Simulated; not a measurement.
# Sr2WSe4, a composed functional +U: a self-consistent calculation at fixed positions

Program: an electronic-structure code (development build), plane waves with its own PAW datasets. The cell is a known structure type with other elements put in, at an estimated volume. It was generated, and needn't be a real material.

## Input

Lengths are in Å, energies in eV and positions fractional. Keys for the starting density, mixing and convergence are left out.

```yaml
crystal:
  lattice:
    - [0.0, 4.51681182, 0.0]
    - [4.51681182, 0.0, 0.0]
    - [2.25840542, 2.25840542, -7.41456836]
  atoms:
    - { symbol: Sr, position: [0.35438, 0.35438, 0.29124] }
    - { symbol: Sr, position: [0.64562, 0.64562, 0.70876] }
    - { symbol: W, position: [0.0, 0.0, 0.0] }
    - { symbol: Se, position: [0.5, 0.0, 0.0] }
    - { symbol: Se, position: [0.0, 0.5, 0.0] }
    - { symbol: Se, position: [0.15778, 0.15778, 0.68444] }
    - { symbol: Se, position: [0.84222, 0.84222, 0.31556] }
kpoints:
  mp_grid: { grid: [4, 4, 3], shift: [0.0, 0.0, 0.5] }
magnetization:
  spin_polarized: false
scf:
  occupations: { method: cold, width: 0.0235 }
  lower_state_search: "off"
hamiltonian:
  pseudopotentials: { kind: paw }
  xc: { exchange: { b88: 0.52, rpw86: 0.48 }, correlation: vwn5 }
  hubbard:
    projectors: all-electron-ortho-atomic
    sites: [{ species: W, l: d, u_eff: 2.88 }]
total_charge: -2
basis:
  ecutwfc: 420
```

## Result

- Free energy: -39841.4682 eV per cell, -5691.6383 eV per atom (its zero depends on the PAW datasets)
- Energy extrapolated to zero smearing: -39841.4682 eV per cell
- Valence electrons: 100
- k-points at the start of the run: 17
- Spin: not polarised

Electrons near each atom are the smooth valence density's integral over a sphere (radii in Å: Sr 1.40, W 1.40, Se 1.40). The spheres may overlap, only waves up to 11 Å⁻¹ are summed, and the values aren't ionic charges.

| Atom | Electrons |
|---|---|
| Sr 1 | 8.24 |
| Sr 2 | 8.24 |
| W 3 | 13.81 |
| Se 4 | 15.99 |
| Se 5 | 15.99 |
| Se 6 | 15.59 |
| Se 7 | 15.59 |

Eigenvalues of the Hubbard occupation matrices (for one spin):

- W 3 5d: 0.43 0.46 0.61 0.75 0.75

Long-wave Fourier components of the smooth valence density, as its integral over the cell times exp(-iG·r), in electrons:

| h k l | d, Å | Re | Im |
|---|---|---|---|
| 0 0 1 | 7.415 | 26.0 | 0.00 |
| 0 1 1 | 4.321 | 16.7 | 0.00 |
| 1 0 1 | 4.321 | 16.7 | 0.00 |
| 0 1 0 | 4.321 | 16.7 | 0.00 |
| 1 0 0 | 4.321 | 16.7 | 0.00 |
| 0 0 2 | 3.707 | 7.20 | 0.00 |
| 0 1 -1 | 3.334 | -5.24 | 0.00 |
| 1 0 2 | 3.334 | -5.24 | 0.00 |
| 0 1 2 | 3.334 | -5.24 | 0.00 |
| 1 0 -1 | 3.334 | -5.24 | 0.00 |
| 1 -1 0 | 3.194 | 18.0 | 0.00 |
| 1 1 1 | 3.194 | 18.0 | 0.00 |
| 1 1 2 | 2.933 | -25.4 | 0.00 |
| 1 -1 1 | 2.933 | -25.4 | 0.00 |

This state isn't known to be the ground state.
